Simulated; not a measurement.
# Zr4F2S2, PBE: a self-consistent calculation at fixed positions

Program: an electronic-structure code (development build), plane waves with its own PAW datasets. The cell is a known structure type with other elements put in, at an estimated volume. It was generated, and needn't be a real material.

## Input

Lengths are in Å, energies in eV and positions fractional. Keys for the starting density, mixing and convergence are left out.

```yaml
crystal:
  lattice:
    - [1.723405, 2.985023, 0.0]
    - [-1.723405, 2.985023, 0.0]
    - [0.0, 0.0, 12.291189]
  atoms:
    - { symbol: Zr, position: [0.33333, 0.33334, 0.099] }
    - { symbol: Zr, position: [0.66666, 0.66667, 0.599] }
    - { symbol: Zr, position: [0.33333, 0.33334, 0.401] }
    - { symbol: Zr, position: [0.66667, 0.66667, 0.901] }
    - { symbol: F, position: [0.0, 0.0, 0.0] }
    - { symbol: F, position: [0.0, 0.0, 0.5] }
    - { symbol: S, position: [0.66667, 0.66666, 0.25] }
    - { symbol: S, position: [0.33334, 0.33333, 0.75] }
kpoints:
  mp_grid: { grid: [6, 6, 2], shift: [0.0, 0.0, 0.0] }
magnetization:
  spin_polarized: false
scf:
  occupations: { method: fermi_dirac }
  lower_state_search: "off"
hamiltonian:
  pseudopotentials: { kind: paw }
  xc: pbe
basis:
  ecutwfc: 420
```

## Result

- Free energy: -20161.2733 eV per cell, -2520.1592 eV per atom (its zero depends on the PAW datasets)
- Energy extrapolated to zero smearing: -20161.1854 eV per cell
- Valence electrons: 74
- k-points at the start of the run: 14
- Spin: not polarised

Electrons near each atom are the smooth valence density's integral over a sphere (radii in Å: Zr 1.40, F 0.96, S 1.32). The spheres may overlap, only waves up to 11 Å⁻¹ are summed, and the values aren't ionic charges.

| Atom | Electrons |
|---|---|
| Zr 1 | 10.15 |
| Zr 2 | 10.15 |
| Zr 3 | 10.15 |
| Zr 4 | 10.15 |
| F 5 | 6.79 |
| F 6 | 6.79 |
| S 7 | 5.48 |
| S 8 | 5.48 |

Long-wave Fourier components of the smooth valence density, as its integral over the cell times exp(-iG·r), in electrons:

| h k l | d, Å | Re | Im |
|---|---|---|---|
| 0 0 2 | 6.146 | 15.8 | 0.00 |
| 0 0 4 | 3.073 | -2.96 | 0.00 |
| 0 1 0 | 2.985 | -3.95 | 0.00 |
| 1 0 0 | 2.985 | -3.95 | 0.00 |
| 1 1 0 | 2.985 | -3.95 | 0.00 |
| 0 1 1 | 2.901 | -7.15 | 0.00 |
| 0 1 -1 | 2.901 | 7.15 | 0.00 |
| 1 0 1 | 2.901 | -7.15 | 0.00 |
| 1 0 -1 | 2.901 | 7.15 | 0.00 |
| 1 1 1 | 2.901 | 7.15 | 0.00 |
| 1 1 -1 | 2.901 | -7.15 | 0.00 |
| 0 1 2 | 2.685 | 8.65 | 0.00 |
| 0 1 -2 | 2.685 | 8.65 | 0.00 |
| 1 0 2 | 2.685 | 8.65 | 0.00 |

This state isn't known to be the ground state.
